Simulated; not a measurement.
# Rb2NaCrF6BaMg2Si2, PBE: a self-consistent calculation at fixed positions

Program: an electronic-structure code (development build), plane waves with its own PAW datasets. The cell is a stack of two films. It was generated, and needn't be a real material.

## Input

Lengths are in Å, energies in eV and positions fractional. Keys for the starting density, mixing and convergence are left out.

```yaml
crystal:
  lattice:
    - [5.238997, 0.010013, -0.046042]
    - [-2.630046, -5.582748, -0.010607]
    - [-0.081965, 0.056835, 9.39686]
  atoms:
    - { symbol: Rb, position: [0.940503, 0.397396, 0.072236] }
    - { symbol: Rb, position: [0.3328, 0.101963, 0.319399] }
    - { symbol: Na, position: [0.604744, 0.733767, 0.203769] }
    - { symbol: Cr, position: [0.954542, 0.41124, 0.460516] }
    - { symbol: F, position: [0.252458, 0.55314, 0.339221] }
    - { symbol: F, position: [0.432868, 0.93529, 0.056324] }
    - { symbol: F, position: [0.959526, 0.952543, 0.075459] }
    - { symbol: F, position: [0.790612, 0.565545, 0.33695] }
    - { symbol: F, position: [0.416096, 0.380664, 0.076728] }
    - { symbol: F, position: [0.790389, 0.118419, 0.349956] }
    - { symbol: Ba, position: [0.329325, 0.120477, 0.902806] }
    - { symbol: Mg, position: [0.604566, 0.678271, 0.82197] }
    - { symbol: Mg, position: [0.17032, 0.816194, 0.598807] }
    - { symbol: Si, position: [0.946081, 0.424728, 0.760373] }
    - { symbol: Si, position: [0.782027, 0.058401, 0.645509] }
kpoints:
  mp_grid: { grid: [4, 3, 2], shift: [0.5, 0.0, 0.5] }
magnetization:
  spin_polarized: false
scf:
  occupations: { method: fermi_dirac, width: 0.0164 }
  lower_state_search: "off"
hamiltonian:
  pseudopotentials: { kind: paw }
  xc: pbe
basis:
  ecutwfc: 420
```

## Result

- Free energy: -27322.7404 eV per cell, -1821.5160 eV per atom (its zero depends on the PAW datasets)
- Energy extrapolated to zero smearing: -27322.7314 eV per cell
- Valence electrons: 121
- k-points at the start of the run: 12
- Spin: not polarised

Electrons near each atom are the smooth valence density's integral over a sphere (radii in Å: Rb 1.40, Na 1.40, Cr 1.40, F 0.96, Ba 1.40, Mg 1.40, Si 1.40). The spheres may overlap, only waves up to 11 Å⁻¹ are summed, and the values aren't ionic charges.

| Atom | Electrons |
|---|---|
| Rb 1 | 7.55 |
| Rb 2 | 7.54 |
| Na 3 | 8.60 |
| Cr 4 | 13.83 |
| F 5 | 6.73 |
| F 6 | 6.78 |
| F 7 | 6.71 |
| F 8 | 6.72 |
| F 9 | 6.76 |
| F 10 | 6.74 |
| Ba 11 | 7.75 |
| Mg 12 | 8.78 |
| Mg 13 | 8.93 |
| Si 14 | 3.29 |
| Si 15 | 3.27 |

Long-wave Fourier components of the smooth valence density, as its integral over the cell times exp(-iG·r), in electrons:

| h k l | d, Å | Re | Im |
|---|---|---|---|
| 0 0 1 | 9.395 | 2.54 | -22.9 |
| 0 1 0 | 5.577 | -5.97 | 2.27 |
| 0 1 -1 | 4.822 | 16.9 | -4.76 |
| 0 1 1 | 4.771 | 4.96 | 5.83 |
| 1 -1 0 | 4.749 | -7.76 | 1.55 |
| 1 0 0 | 4.734 | 3.02 | 2.14 |
| 0 0 2 | 4.698 | 4.60 | 6.14 |
| 1 0 -1 | 4.264 | -25.4 | -2.21 |
| 1 -1 -1 | 4.257 | 15.9 | -2.30 |
| 1 -1 1 | 4.220 | 28.6 | -0.16 |
| 1 0 1 | 4.193 | -15.7 | -2.35 |
| 0 1 -2 | 3.615 | -8.22 | -1.24 |
| 0 1 2 | 3.572 | 11.4 | -24.8 |
| 1 0 -2 | 3.370 | 22.5 | -6.58 |

This state isn't known to be the ground state.
